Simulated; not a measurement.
# MnNbF6S6PdTa2, PBE: a self-consistent calculation at fixed positions

Program: an electronic-structure code (development build), plane waves with its own PAW datasets. The cell is a stack of two films. It was generated, and needn't be a real material.

## Input

Lengths are in Å, energies in eV and positions fractional. Keys for the starting density, mixing and convergence are left out.

```yaml
crystal:
  lattice:
    - [4.388552, 0.075652, 0.111687]
    - [-2.102019, 5.495462, -0.054927]
    - [0.343734, 0.002314, 13.565275]
  atoms:
    - { symbol: Mn, position: [0.076549, 0.774257, 0.052557] }
    - { symbol: Nb, position: [0.399259, 0.429537, 0.247977] }
    - { symbol: F, position: [0.663779, 0.760009, 0.344165] }
    - { symbol: F, position: [0.067748, 0.371336, 0.346198] }
    - { symbol: F, position: [0.453646, 0.176681, 0.342191] }
    - { symbol: F, position: [0.128026, 0.107439, 0.153357] }
    - { symbol: F, position: [0.723088, 0.496452, 0.152514] }
    - { symbol: F, position: [0.332928, 0.69405, 0.153016] }
    - { symbol: S, position: [0.103438, 0.514986, 0.557318] }
    - { symbol: S, position: [0.265982, 0.826094, 0.834519] }
    - { symbol: Pd, position: [0.194012, 0.674951, 0.694476] }
    - { symbol: S, position: [0.015944, 0.326835, 0.769539] }
    - { symbol: S, position: [0.34941, 0.003854, 0.624504] }
    - { symbol: Ta, position: [0.612757, 0.508335, 0.862605] }
    - { symbol: Ta, position: [0.76371, 0.825679, 0.525658] }
    - { symbol: S, position: [0.35176, 0.006488, 0.432272] }
    - { symbol: S, position: [0.022904, 0.332012, 0.958651] }
kpoints:
  mp_grid: { grid: [5, 3, 2], shift: [0.5, 0.0, 0.5] }
magnetization:
  spin_polarized: false
scf:
  occupations: { method: fermi_dirac }
  lower_state_search: "off"
hamiltonian:
  pseudopotentials: { kind: paw }
  xc: pbe
basis:
  ecutwfc: 420
```

## Result

- Free energy: -45544.0105 eV per cell, -2679.0594 eV per atom (its zero depends on the PAW datasets)
- Energy extrapolated to zero smearing: -45543.6701 eV per cell
- Valence electrons: 150
- k-points at the start of the run: 15
- Spin: not polarised

Electrons near each atom are the smooth valence density's integral over a sphere (radii in Å: Mn 1.40, Nb 1.40, F 0.96, S 1.32, Pd 1.40, Ta 1.40). The spheres may overlap, only waves up to 11 Å⁻¹ are summed, and the values aren't ionic charges.

| Atom | Electrons |
|---|---|
| Mn 1 | 13.91 |
| Nb 2 | 11.73 |
| F 3 | 6.63 |
| F 4 | 6.74 |
| F 5 | 6.91 |
| F 6 | 6.63 |
| F 7 | 6.78 |
| F 8 | 6.70 |
| S 9 | 5.52 |
| S 10 | 5.52 |
| Pd 11 | 18.47 |
| S 12 | 5.43 |
| S 13 | 5.58 |
| Ta 14 | 10.71 |
| Ta 15 | 10.67 |
| S 16 | 6.21 |
| S 17 | 5.14 |

Long-wave Fourier components of the smooth valence density, as its integral over the cell times exp(-iG·r), in electrons:

| h k l | d, Å | Re | Im |
|---|---|---|---|
| 0 0 1 | 13.552 | -1.37 | -7.55 |
| 0 0 2 | 6.776 | -14.1 | -8.57 |
| 0 1 0 | 5.531 | -22.3 | 26.1 |
| 0 1 -1 | 5.123 | 2.50 | 2.15 |
| 0 1 1 | 5.119 | -27.3 | -2.34 |
| 0 0 3 | 4.517 | 0.29 | -6.14 |
| 0 1 -2 | 4.287 | -2.48 | 13.5 |
| 0 1 2 | 4.283 | 41.8 | 7.59 |
| 1 0 0 | 4.122 | 5.47 | -25.7 |
| 1 -1 0 | 4.028 | -3.52 | -7.11 |
| 1 0 1 | 3.997 | 12.9 | 6.97 |
| 1 -1 1 | 3.912 | -0.42 | -38.6 |
| 1 0 -1 | 3.893 | 6.58 | -13.9 |
| 1 -1 -1 | 3.812 | 3.54 | 9.35 |

This state isn't known to be the ground state.
